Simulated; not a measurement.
# Ge8Tm4Ca4, PBE: a self-consistent calculation at fixed positions

Program: an electronic-structure code (development build), plane waves with its own PAW datasets. The cell is a known structure type with other elements put in, then strained and with its atoms displaced. It was generated, and needn't be a real material.

## Input

Lengths are in Å, energies in eV and positions fractional. Keys for the starting density, mixing and convergence are left out.

```yaml
crystal:
  lattice:
    - [8.38103, -0.051035, 0.010119]
    - [-0.024853, 4.078157, -0.09566]
    - [0.013504, -0.262151, 11.557871]
  atoms:
    - { symbol: Ge, position: [0.636833, 0.246428, 0.684066] }
    - { symbol: Ge, position: [0.852122, 0.756568, 0.188999] }
    - { symbol: Ge, position: [0.143681, 0.250399, 0.808312] }
    - { symbol: Ge, position: [0.344463, 0.799129, 0.338389] }
    - { symbol: Tm, position: [0.011531, 0.234527, 0.613614] }
    - { symbol: Tm, position: [0.49963, 0.77147, 0.121543] }
    - { symbol: Tm, position: [0.487303, 0.289686, 0.896361] }
    - { symbol: Tm, position: [0.997378, 0.731447, 0.378458] }
    - { symbol: Ge, position: [0.221934, 0.218253, 0.451808] }
    - { symbol: Ge, position: [0.27, 0.775573, 0.928858] }
    - { symbol: Ge, position: [0.712791, 0.265941, 0.066872] }
    - { symbol: Ge, position: [0.756374, 0.742882, 0.550801] }
    - { symbol: Ca, position: [0.13577, 0.275875, 0.119084] }
    - { symbol: Ca, position: [0.330694, 0.806259, 0.638305] }
    - { symbol: Ca, position: [0.622256, 0.239439, 0.360148] }
    - { symbol: Ca, position: [0.880553, 0.712234, 0.863694] }
kpoints:
  mp_grid: { grid: [2, 5, 2], shift: [0.5, 0.0, 0.5] }
magnetization:
  spin_polarized: false
scf:
  occupations: { method: fermi_dirac }
  lower_state_search: "off"
hamiltonian:
  pseudopotentials: { kind: paw }
  xc: pbe
basis:
  ecutwfc: 420
```

## Result

- Free energy: -93279.0222 eV per cell, -5829.9389 eV per atom (its zero depends on the PAW datasets)
- Energy extrapolated to zero smearing: -93278.2363 eV per cell
- Valence electrons: 244
- k-points at the start of the run: 10
- Spin: not polarised

Electrons near each atom are the smooth valence density's integral over a sphere (radii in Å: Ge 1.40, Tm 1.40, Ca 1.40). The spheres may overlap, only waves up to 11 Å⁻¹ are summed, and the values aren't ionic charges.

| Atom | Electrons |
|---|---|
| Ge 1 | 12.82 |
| Ge 2 | 12.99 |
| Ge 3 | 13.09 |
| Ge 4 | 13.02 |
| Tm 5 | 21.13 |
| Tm 6 | 20.98 |
| Tm 7 | 21.03 |
| Tm 8 | 21.04 |
| Ge 9 | 13.18 |
| Ge 10 | 13.03 |
| Ge 11 | 13.00 |
| Ge 12 | 12.88 |
| Ca 13 | 8.41 |
| Ca 14 | 8.42 |
| Ca 15 | 8.42 |
| Ca 16 | 8.40 |

Long-wave Fourier components of the smooth valence density, as its integral over the cell times exp(-iG·r), in electrons:

| h k l | d, Å | Re | Im |
|---|---|---|---|
| 0 0 1 | 11.549 | -2.06 | -0.53 |
| 1 0 0 | 8.381 | -0.13 | -6.06 |
| 1 0 1 | 6.789 | -34.1 | 3.68 |
| 1 0 -1 | 6.777 | -49.3 | -0.82 |
| 0 0 2 | 5.774 | 10.8 | 1.15 |
| 1 0 2 | 4.759 | 32.8 | -1.74 |
| 1 0 -2 | 4.751 | -41.3 | -4.31 |
| 2 0 0 | 4.190 | 14.6 | -6.25 |
| 0 1 0 | 4.075 | 4.30 | -0.57 |
| 2 0 1 | 3.942 | 20.0 | 1.03 |
| 2 0 -1 | 3.937 | -10.1 | 6.74 |
| 0 1 -1 | 3.899 | -59.4 | 1.44 |
| 0 0 3 | 3.849 | -0.85 | -1.24 |
| 0 1 1 | 3.788 | 43.0 | -5.45 |

This state isn't known to be the ground state.
